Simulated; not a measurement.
# Cs4Sb4Ni2, a composed functional: a self-consistent calculation at fixed positions

Program: an electronic-structure code (development build), plane waves with its own PAW datasets. The cell is a known structure type with other elements put in, then strained and with its atoms displaced. It was generated, and needn't be a real material.

## Input

Lengths are in Å, energies in eV and positions fractional. Keys for the starting density, mixing and convergence are left out.

```yaml
crystal:
  lattice:
    - [7.099481, 0.012431, -0.16021]
    - [3.536694, -7.495012, -0.122999]
    - [0.139324, -0.035542, -6.073959]
  atoms:
    - { symbol: Cs, position: [0.405248, 0.194068, 0.709423] }
    - { symbol: Cs, position: [0.586794, 0.82307, 0.289873] }
    - { symbol: Cs, position: [0.772003, 0.401986, 0.776364] }
    - { symbol: Cs, position: [0.162118, 0.588998, 0.20642] }
    - { symbol: Sb, position: [0.308072, 0.824819, 0.777253] }
    - { symbol: Sb, position: [0.712515, 0.187009, 0.245564] }
    - { symbol: Sb, position: [0.053185, 0.183354, 0.21564] }
    - { symbol: Sb, position: [0.905078, 0.838241, 0.782476] }
    - { symbol: Ni, position: [0.020519, 0.995781, 0.985572] }
    - { symbol: Ni, position: [0.992927, 0.016917, 0.499213] }
kpoints:
  mp_grid: { grid: [2, 1, 2], shift: [0, 0, 0] }
magnetization:
  spin_polarized: false
scf:
  occupations: { method: fermi_dirac }
hamiltonian:
  pseudopotentials: { kind: paw }
  xc:
    exchange: pbe
    correlation: pbe
    exx: [{ coeff: 0.395, omega: 1.118 }, { coeff: 0.132 }]
basis:
  ecutwfc: 420
```

## Result

The hybrid ran on the mesh above. Its free energy and density were then corrected to a 3×3×3 mesh, by adding the change that a PBE run showed between the two meshes.

- Free energy: -60344.2760 eV per cell, -6034.4276 eV per atom (its zero depends on the PAW datasets)
- Valence electrons: 132
- k-points at the start of the run: 4
- Spin: not polarised

Electrons near each atom are the smooth valence density's integral over a sphere (radii in Å: Cs 1.40, Sb 1.40, Ni 1.38). The spheres may overlap, only waves up to 11 Å⁻¹ are summed, and the values aren't ionic charges.

| Atom | Electrons |
|---|---|
| Cs 1 | 6.71 |
| Cs 2 | 6.72 |
| Cs 3 | 6.73 |
| Cs 4 | 6.73 |
| Sb 5 | 13.31 |
| Sb 6 | 13.47 |
| Sb 7 | 13.65 |
| Sb 8 | 13.38 |
| Ni 9 | 18.48 |
| Ni 10 | 17.92 |

Long-wave Fourier components of the smooth valence density, as its integral over the cell times exp(-iG·r), in electrons:

| h k l | d, Å | Re | Im |
|---|---|---|---|
| 0 1 0 | 7.501 | 52.1 | -3.26 |
| 1 0 0 | 6.423 | 42.3 | 2.81 |
| 1 1 0 | 6.403 | 45.6 | -3.65 |
| 0 0 1 | 6.069 | 7.48 | 1.45 |
| 0 1 1 | 4.745 | -26.0 | 6.71 |
| 0 1 -1 | 4.691 | 26.4 | 0.66 |
| 1 1 1 | 4.510 | 1.03 | -0.67 |
| 1 0 1 | 4.493 | 14.4 | -7.19 |
| 1 0 -1 | 4.333 | -1.63 | -0.94 |
| 1 1 -1 | 4.307 | 7.12 | -2.20 |
| 1 -1 0 | 4.095 | 20.2 | 2.86 |
| 1 2 0 | 4.080 | 26.3 | -8.47 |
| 0 2 0 | 3.750 | 1.67 | 1.03 |
| 2 1 0 | 3.547 | 18.1 | 0.93 |

This state isn't known to be the ground state.
